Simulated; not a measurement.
# Ba2Te2, r2SCAN: a self-consistent calculation at fixed positions

Program: an electronic-structure code (development build), plane waves with its own PAW datasets. The cell is a known structure type with other elements put in, at an estimated volume, with no exact symmetry. It was generated, and needn't be a real material.

## Input

Lengths are in Å, energies in eV and positions fractional. Keys for the starting density, mixing and convergence are left out.

```yaml
crystal:
  lattice:
    - [-3.32545103, 6.68247255, 3.37894234]
    - [3.30349355, 0.00274828, 3.35148732]
    - [3.28176494, 3.30715429, 0.02447689]
  atoms:
    - { symbol: Ba, position: [0.00582, 0.011825, 0.98744] }
    - { symbol: Ba, position: [0.497862, 0.488951, 0.997282] }
    - { symbol: Te, position: [0.247749, 0.749935, 0.490544] }
    - { symbol: Te, position: [0.758574, 0.269222, 0.500493] }
kpoints:
  mp_grid: { grid: [3, 5, 5], shift: [0.0, 0.5, 0.5] }
magnetization:
  spin_polarized: false
scf:
  occupations: { method: fermi_dirac }
  lower_state_search: "off"
hamiltonian:
  pseudopotentials: { kind: paw }
  xc: r2scan
basis:
  ecutwfc: 500
```

## Result

- Free energy: -25926.3296 eV per cell, -6481.5824 eV per atom (its zero depends on the PAW datasets)
- Energy extrapolated to zero smearing: -25926.3295 eV per cell
- Valence electrons: 52
- k-points at the start of the run: 38
- Spin: not polarised

Electrons near each atom are the smooth valence density's integral over a sphere (radii in Å: Ba 1.40, Te 1.40). The spheres may overlap, only waves up to 11 Å⁻¹ are summed, and the values aren't ionic charges.

| Atom | Electrons |
|---|---|
| Ba 1 | 7.42 |
| Ba 2 | 7.40 |
| Te 3 | 14.33 |
| Te 4 | 14.31 |

Long-wave Fourier components of the smooth valence density, as its integral over the cell times exp(-iG·r), in electrons:

| h k l | d, Å | Re | Im |
|---|---|---|---|
| 1 0 0 | 7.719 | 1.01 | -0.41 |
| 0 1 0 | 4.022 | -1.43 | -0.66 |
| 1 0 1 | 3.983 | -1.53 | 0.05 |
| 0 1 1 | 3.982 | 2.18 | -0.49 |
| 2 0 0 | 3.859 | -12.9 | 0.68 |
| 1 1 1 | 3.842 | -12.8 | 1.52 |
| 1 -1 0 | 3.839 | -13.0 | -1.01 |
| 0 0 1 | 3.805 | -12.9 | -0.17 |
| 1 1 0 | 3.346 | 28.8 | -1.78 |
| 2 0 1 | 3.323 | 28.7 | -0.04 |
| 1 -1 -1 | 3.298 | 28.5 | -0.20 |
| 2 1 1 | 3.072 | -3.03 | -0.43 |
| 2 -1 0 | 3.050 | -0.13 | 0.16 |
| 1 0 -1 | 3.033 | -0.06 | -0.39 |

This state isn't known to be the ground state.
